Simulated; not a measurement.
# K2OsBr6, PBEsol with spin-orbit coupling: a self-consistent calculation at fixed positions

Program: an electronic-structure code (development build), plane waves with its own PAW datasets. The cell is strained, with displaced atoms. It was generated, and needn't be a real material.

## Input

Lengths are in Å, energies in eV and positions fractional. Keys for the starting density, mixing and convergence are left out.

```yaml
crystal:
  lattice:
    - [0.065759, 4.925214, 5.16741]
    - [5.465876, -0.172993, 5.406162]
    - [5.392103, 5.090194, -0.099221]
  atoms:
    - { symbol: K, position: [0.250097, 0.232972, 0.272158] }
    - { symbol: K, position: [0.73816, 0.742971, 0.755407] }
    - { symbol: Os, position: [0.009842, 0.99287, 0.009887] }
    - { symbol: Br, position: [0.750964, 0.24691, 0.248556] }
    - { symbol: Br, position: [0.241152, 0.748374, 0.255553] }
    - { symbol: Br, position: [0.2246, 0.749791, 0.747848] }
    - { symbol: Br, position: [0.774164, 0.24905, 0.740526] }
    - { symbol: Br, position: [0.250875, 0.246904, 0.767659] }
    - { symbol: Br, position: [0.734159, 0.757335, 0.254624] }
kpoints:
  mp_grid: { grid: [3, 3, 3], shift: [0.5, 0.5, 0.5] }
magnetization:
  noncollinear: true
  spin_orbit: true
scf:
  occupations: { method: gaussian, width: 0.1045 }
hamiltonian:
  pseudopotentials: { kind: paw_fr }
  xc: pbesol
basis:
  ecutwfc: 420
```

## Result

- Free energy: -30739.8018 eV per cell, -3415.5335 eV per atom (its zero depends on the PAW datasets)
- Energy extrapolated to zero smearing: -30739.7979 eV per cell
- Valence electrons: 76
- k-points at the start of the run: 14
- Spin: spinor wavefunctions, with every site's spin moment under 0.01 μB

Electrons near each atom are the smooth valence density's integral over a sphere (radii in Å: K 1.40, Os 1.40, Br 1.40). The spheres may overlap, only waves up to 11 Å⁻¹ are summed, and the values aren't ionic charges.

| Atom | Electrons |
|---|---|
| K 1 | 7.78 |
| K 2 | 7.78 |
| Os 3 | 14.40 |
| Br 4 | 6.01 |
| Br 5 | 6.08 |
| Br 6 | 5.99 |
| Br 7 | 6.03 |
| Br 8 | 6.01 |
| Br 9 | 6.00 |

Long-wave Fourier components of the smooth valence density, as its integral over the cell times exp(-iG·r), in electrons:

| h k l | d, Å | Re | Im |
|---|---|---|---|
| 0 1 0 | 6.273 | 14.7 | 0.62 |
| 0 0 1 | 6.163 | 12.8 | -0.77 |
| 1 1 1 | 5.996 | 13.5 | -1.04 |
| 1 0 0 | 5.902 | 14.4 | -0.81 |
| 0 1 1 | 5.395 | 9.39 | -0.98 |
| 1 1 0 | 5.327 | 9.32 | -1.69 |
| 1 0 1 | 5.086 | 9.07 | 0.14 |
| 1 2 1 | 3.840 | 14.7 | 0.20 |
| 0 1 -1 | 3.804 | 14.5 | 2.69 |
| 1 0 -1 | 3.742 | 14.5 | -0.46 |
| 1 -1 0 | 3.701 | 14.5 | -1.23 |
| 1 1 2 | 3.700 | 14.3 | -3.81 |
| 2 1 1 | 3.565 | 14.1 | 0.98 |
| 1 2 0 | 3.286 | 8.26 | 0.20 |

A later search on this cell and these settings reached a state 4.9 meV per atom lower, so the state above isn't the ground state.
